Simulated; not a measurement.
# F6ReK, a composed functional: a self-consistent calculation at fixed positions

Program: an electronic-structure code (development build), plane waves with its own PAW datasets. The cell is a crystal's, with a point defect. It was generated, and needn't be a real material.

## Input

Lengths are in Å, energies in eV and positions fractional. Keys for the starting density, mixing and convergence are left out.

```yaml
crystal:
  lattice:
    - [2.953538, 5.010449, 0.062152]
    - [-2.88727, 4.972189, -0.029982]
    - [0.072262, 0.014567, 4.538137]
  atoms:
    - { symbol: F, position: [0.161078, 0.6735, 0.774133] }
    - { symbol: F, position: [0.165522, 0.158002, 0.759045] }
    - { symbol: F, position: [0.686428, 0.165377, 0.763837] }
    - { symbol: F, position: [0.834896, 0.322344, 0.22302] }
    - { symbol: F, position: [0.328083, 0.832638, 0.207704] }
    - { symbol: F, position: [0.852003, 0.821656, 0.216843] }
    - { symbol: Re, position: [0.990692, 0.003143, 0.009583] }
    - { symbol: K, position: [0.339573, 0.32229, 0.290517] }
kpoints:
  mp_grid: { grid: [4, 4, 4], shift: [0.0, 0.0, 0.5] }
magnetization:
  spin_polarized: false
scf:
  occupations: { method: fermi_dirac }
  lower_state_search: "off"
hamiltonian:
  pseudopotentials: { kind: paw }
  xc:
    exchange: { pbe: { weight: 1.0, kappa: 1.163, mu: 0.2157 } }
    correlation: pbesol
basis:
  ecutwfc: 420
```

## Result

- Free energy: -17294.3004 eV per cell, -2161.7876 eV per atom (its zero depends on the PAW datasets)
- Energy extrapolated to zero smearing: -17294.1222 eV per cell
- Valence electrons: 66
- k-points at the start of the run: 32
- Spin: not polarised

Electrons near each atom are the smooth valence density's integral over a sphere (radii in Å: F 0.96, Re 1.40, K 1.40). The spheres may overlap, only waves up to 11 Å⁻¹ are summed, and the values aren't ionic charges.

| Atom | Electrons |
|---|---|
| F 1 | 6.71 |
| F 2 | 6.69 |
| F 3 | 6.71 |
| F 4 | 6.74 |
| F 5 | 6.69 |
| F 6 | 6.74 |
| Re 7 | 14.38 |
| K 8 | 7.82 |

Long-wave Fourier components of the smooth valence density, as its integral over the cell times exp(-iG·r), in electrons:

| h k l | d, Å | Re | Im |
|---|---|---|---|
| 1 0 0 | 5.068 | 15.9 | -5.35 |
| 0 1 0 | 5.011 | 15.3 | -6.04 |
| 1 1 0 | 4.991 | 15.9 | 6.11 |
| 0 0 1 | 4.536 | 15.0 | -6.60 |
| 1 0 1 | 3.433 | 15.1 | 4.07 |
| 0 1 -1 | 3.404 | 5.71 | 0.14 |
| 1 1 1 | 3.367 | 6.72 | 1.53 |
| 1 1 -1 | 3.347 | 15.1 | -3.53 |
| 1 0 -1 | 3.330 | 5.92 | -0.83 |
| 0 1 1 | 3.324 | 14.9 | 5.11 |
| 1 -1 0 | 2.919 | 1.87 | -0.63 |
| 2 1 0 | 2.907 | 2.10 | 2.53 |
| 1 2 0 | 2.875 | 1.90 | -0.91 |
| 2 0 0 | 2.534 | -9.72 | 5.46 |

This state isn't known to be the ground state.
